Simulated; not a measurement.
# Al2O4H4, PBE: a self-consistent calculation at fixed positions

Program: an electronic-structure code (development build), plane waves with its own PAW datasets. The cell is a crystal's, with a point defect. It was generated, and needn't be a real material.

## Input

Lengths are in Å, energies in eV and positions fractional. Keys for the starting density, mixing and convergence are left out.

```yaml
crystal:
  lattice:
    - [2.971831, 0.003001, -0.001618]
    - [1.47953, -6.110366, 0.006972]
    - [0.002086, 0.004716, -3.760009]
  atoms:
    - { symbol: Al, position: [0.681686, 0.634786, 0.74598] }
    - { symbol: O, position: [0.324375, 0.363301, 0.251965] }
    - { symbol: Al, position: [0.285053, 0.420215, 0.745569] }
    - { symbol: O, position: [0.712156, 0.582116, 0.249029] }
    - { symbol: O, position: [0.08609, 0.834688, 0.75485] }
    - { symbol: O, position: [0.914452, 0.162552, 0.250172] }
    - { symbol: H, position: [0.019511, 0.964397, 0.610925] }
    - { symbol: H, position: [0.974544, 0.038606, 0.102926] }
    - { symbol: H, position: [0.976697, 0.032617, 0.390341] }
    - { symbol: H, position: [0.020755, 0.96466, 0.895782] }
kpoints:
  mp_grid: { grid: [6, 3, 5], shift: [0.5, 0.0, 0.5] }
magnetization:
  spin_polarized: true
scf:
  occupations: { method: fermi_dirac }
hamiltonian:
  pseudopotentials: { kind: paw }
  xc: pbe
total_charge: -1
basis:
  ecutwfc: 420
```

## Result

- Free energy: -3380.9750 eV per cell, -338.0975 eV per atom (its zero depends on the PAW datasets)
- Energy extrapolated to zero smearing: -3380.9369 eV per cell
- Valence electrons: 35
- k-points at the start of the run: 45
- Spin: collinear
- Total spin moment of the cell: about 0.9 μB

Electrons near each atom are the smooth valence density's integral over a sphere (radii in Å: Al 1.40, O 0.95, H 0.66). The spheres may overlap, only waves up to 11 Å⁻¹ are summed, and the values aren't ionic charges. The spin moments are the program's own, from other spheres that don't overlap.

| Atom | Electrons | Spin moment, μB |
|---|---|---|
| Al 1 | 4.08 | 0.00 |
| O 2 | 5.75 | 0.51 |
| Al 3 | 3.52 | 0.00 |
| O 4 | 5.75 | 0.18 |
| O 5 | 6.21 | 0.00 |
| O 6 | 6.08 | 0.03 |
| H 7 | 1.24 | 0.00 |
| H 8 | 1.34 | 0.00 |
| H 9 | 1.28 | 0.00 |
| H 10 | 1.27 | 0.00 |

Long-wave Fourier components of the smooth valence density, as its integral over the cell times exp(-iG·r), in electrons:

| h k l | d, Å | Re | Im |
|---|---|---|---|
| 0 1 0 | 6.112 | -2.93 | -1.00 |
| 0 0 1 | 3.760 | 0.09 | -7.90 |
| 0 1 -1 | 3.206 | 9.60 | -5.51 |
| 0 1 1 | 3.199 | -9.31 | 5.83 |
| 0 2 0 | 3.056 | 0.14 | 0.16 |
| 1 0 0 | 2.889 | 6.37 | 0.36 |
| 1 1 0 | 2.886 | 6.69 | -0.10 |
| 1 -1 0 | 2.403 | 8.10 | -1.80 |
| 1 2 0 | 2.399 | 8.49 | 1.47 |
| 0 2 -1 | 2.374 | 6.51 | 1.11 |
| 0 2 1 | 2.369 | -6.56 | -1.08 |
| 1 0 1 | 2.293 | 4.17 | 2.59 |
| 1 1 1 | 2.290 | -3.40 | 2.44 |
| 1 0 -1 | 2.289 | -3.90 | -2.57 |

This state isn't known to be the ground state.
